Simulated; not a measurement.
# La2Pd2Rb2Se6, a composed functional +U: a self-consistent calculation at fixed positions

Program: an electronic-structure code (development build), plane waves with its own PAW datasets. The cell is a known structure type with other elements put in, at an estimated volume. It was generated, and needn't be a real material.

## Input

Lengths are in Å, energies in eV and positions fractional. Keys for the starting density, mixing and convergence are left out.

```yaml
crystal:
  lattice:
    - [0.0, 4.59091351, 0.0]
    - [7.73403065, -2.29545675, 0.0]
    - [2.31263809, 0.0, -8.25845952]
  atoms:
    - { symbol: La, position: [0.65026, 0.30052, 0.91728] }
    - { symbol: La, position: [0.34974, 0.69948, 0.08272] }
    - { symbol: Pd, position: [0.00608, 0.01216, 0.22541] }
    - { symbol: Pd, position: [0.99392, 0.98784, 0.77459] }
    - { symbol: Rb, position: [0.35744, 0.71488, 0.5652] }
    - { symbol: Rb, position: [0.64256, 0.28512, 0.4348] }
    - { symbol: Se, position: [0.8345, 0.669, 0.8642] }
    - { symbol: Se, position: [0.1655, 0.331, 0.1358] }
    - { symbol: Se, position: [0.4941, 0.9882, 0.797] }
    - { symbol: Se, position: [0.5059, 0.0118, 0.203] }
    - { symbol: Se, position: [0.151, 0.302, 0.7138] }
    - { symbol: Se, position: [0.849, 0.698, 0.2862] }
kpoints:
  mp_grid: { grid: [4, 3, 2], shift: [0.0, 0.0, 0.0] }
magnetization:
  spin_polarized: false
scf:
  occupations: { method: fermi_dirac }
  lower_state_search: "off"
hamiltonian:
  pseudopotentials: { kind: paw }
  xc: { exchange: r2scan, correlation: pbesol }
  hubbard:
    projectors: all-electron-ortho-atomic
    sites: [{ species: Pd, l: d, u: 2.33, j: 0.47 }]
basis:
  ecutwfc: 500
```

## Result

- Free energy: -66025.4841 eV per cell, -5502.1237 eV per atom (its zero depends on the PAW datasets)
- Energy extrapolated to zero smearing: -66025.4314 eV per cell
- Valence electrons: 172
- k-points at the start of the run: 14
- Spin: not polarised

Electrons near each atom are the smooth valence density's integral over a sphere (radii in Å: La 1.40, Pd 1.40, Rb 1.40, Se 1.40). The spheres may overlap, only waves up to 11 Å⁻¹ are summed, and the values aren't ionic charges.

| Atom | Electrons |
|---|---|
| La 1 | 8.31 |
| La 2 | 8.31 |
| Pd 3 | 17.72 |
| Pd 4 | 17.72 |
| Rb 5 | 7.51 |
| Rb 6 | 7.51 |
| Se 7 | 15.36 |
| Se 8 | 15.36 |
| Se 9 | 15.56 |
| Se 10 | 15.56 |
| Se 11 | 15.34 |
| Se 12 | 15.34 |

Eigenvalues of the Hubbard occupation matrices (for one spin):

- Pd 3 4d: 0.70 0.97 0.97 0.99 0.99
- Pd 4 4d: 0.70 0.97 0.97 0.99 0.99

Long-wave Fourier components of the smooth valence density, as its integral over the cell times exp(-iG·r), in electrons:

| h k l | d, Å | Re | Im |
|---|---|---|---|
| 0 0 1 | 8.258 | 28.8 | 0.00 |
| 0 1 0 | 7.447 | 29.7 | 0.00 |
| 0 1 1 | 6.465 | 10.1 | 0.00 |
| 0 1 -1 | 4.911 | -0.36 | 0.00 |
| 1 0 0 | 4.387 | 16.2 | 0.00 |
| 1 -1 0 | 4.387 | 16.2 | 0.00 |
| 0 0 2 | 4.129 | -61.0 | 0.00 |
| 0 1 2 | 4.112 | -59.2 | 0.00 |
| 1 0 1 | 4.009 | 4.58 | 0.00 |
| 1 -1 -1 | 4.009 | 4.58 | 0.00 |
| 0 2 1 | 3.800 | 0.43 | 0.00 |
| 1 0 -1 | 3.753 | 0.06 | 0.00 |
| 1 -1 1 | 3.753 | 0.06 | 0.00 |
| 0 2 0 | 3.724 | -0.16 | 0.00 |

This state isn't known to be the ground state.
